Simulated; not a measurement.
# Au2Pr6, PBE: a self-consistent calculation at fixed positions

Program: an electronic-structure code (development build), plane waves with its own PAW datasets. The cell is a known structure type with other elements put in, at an estimated volume. It was generated, and needn't be a real material.

## Input

Lengths are in Å, energies in eV and positions fractional. Keys for the starting density, mixing and convergence are left out.

```yaml
crystal:
  lattice:
    - [6.23607735, 0.0, 0.0]
    - [0.0, 6.23607735, 0.0]
    - [0.0, 0.0, 6.23607735]
  atoms:
    - { symbol: Au, position: [0.0, 0.0, 0.0] }
    - { symbol: Au, position: [0.5, 0.5, 0.5] }
    - { symbol: Pr, position: [0.25, 0.0, 0.5], spin: 2.0 }
    - { symbol: Pr, position: [0.5, 0.75, 0.0], spin: 2.0 }
    - { symbol: Pr, position: [0.75, 0.0, 0.5], spin: 2.0 }
    - { symbol: Pr, position: [0.5, 0.25, 0.0], spin: 2.0 }
    - { symbol: Pr, position: [0.0, 0.5, 0.75], spin: 2.0 }
    - { symbol: Pr, position: [0.0, 0.5, 0.25], spin: 2.0 }
kpoints:
  mp_grid: { grid: [3, 3, 3], shift: [0.0, 0.0, 0.0] }
magnetization:
  spin_polarized: true
scf:
  occupations: { method: cold, width: 0.2303 }
hamiltonian:
  pseudopotentials: { kind: paw }
  xc: pbe
basis:
  ecutwfc: 420
```

## Result

- Free energy: -67907.4438 eV per cell, -8488.4305 eV per atom (its zero depends on the PAW datasets)
- Energy extrapolated to zero smearing: -67907.4294 eV per cell
- Valence electrons: 116
- k-points at the start of the run: 14 (the crystal's symmetry wasn't imposed)
- Spin: collinear
- Total spin moment of the cell: about 18.1 μB

Electrons near each atom are the smooth valence density's integral over a sphere (radii in Å: Au 1.40, Pr 1.40). The spheres may overlap, only waves up to 11 Å⁻¹ are summed, and the values aren't ionic charges. The spin moments are the program's own, from other spheres that don't overlap.

| Atom | Electrons | Spin moment, μB |
|---|---|---|
| Au 1 | 17.73 | 0.04 |
| Au 2 | 17.73 | 0.04 |
| Pr 3 | 10.53 | 2.52 |
| Pr 4 | 10.53 | 2.52 |
| Pr 5 | 10.53 | 2.52 |
| Pr 6 | 10.53 | 2.52 |
| Pr 7 | 10.53 | 2.52 |
| Pr 8 | 10.53 | 2.52 |

Long-wave Fourier components of the smooth valence density, as its integral over the cell times exp(-iG·r), in electrons:

| h k l | d, Å | Re | Im |
|---|---|---|---|
| 0 1 1 | 4.410 | 13.2 | 0.00 |
| 0 1 -1 | 4.410 | 13.2 | 0.00 |
| 1 0 1 | 4.410 | 13.2 | 0.00 |
| 1 0 -1 | 4.410 | 13.2 | 0.00 |
| 1 1 0 | 4.410 | 13.2 | 0.00 |
| 1 -1 0 | 4.410 | 13.2 | 0.00 |
| 0 0 2 | 3.118 | 36.4 | 0.00 |
| 0 2 0 | 3.118 | 36.4 | 0.00 |
| 2 0 0 | 3.118 | 36.4 | 0.00 |
| 0 1 2 | 2.789 | 20.1 | 0.00 |
| 0 1 -2 | 2.789 | 20.1 | 0.00 |
| 0 2 1 | 2.789 | -20.1 | 0.00 |
| 0 2 -1 | 2.789 | -20.1 | 0.00 |
| 1 0 2 | 2.789 | -20.1 | 0.00 |

A later search on this cell and these settings reached a state 1.9 meV per atom lower, so the state above isn't the ground state. An open f shell has many self-consistent states, and a run often ends in a higher one.
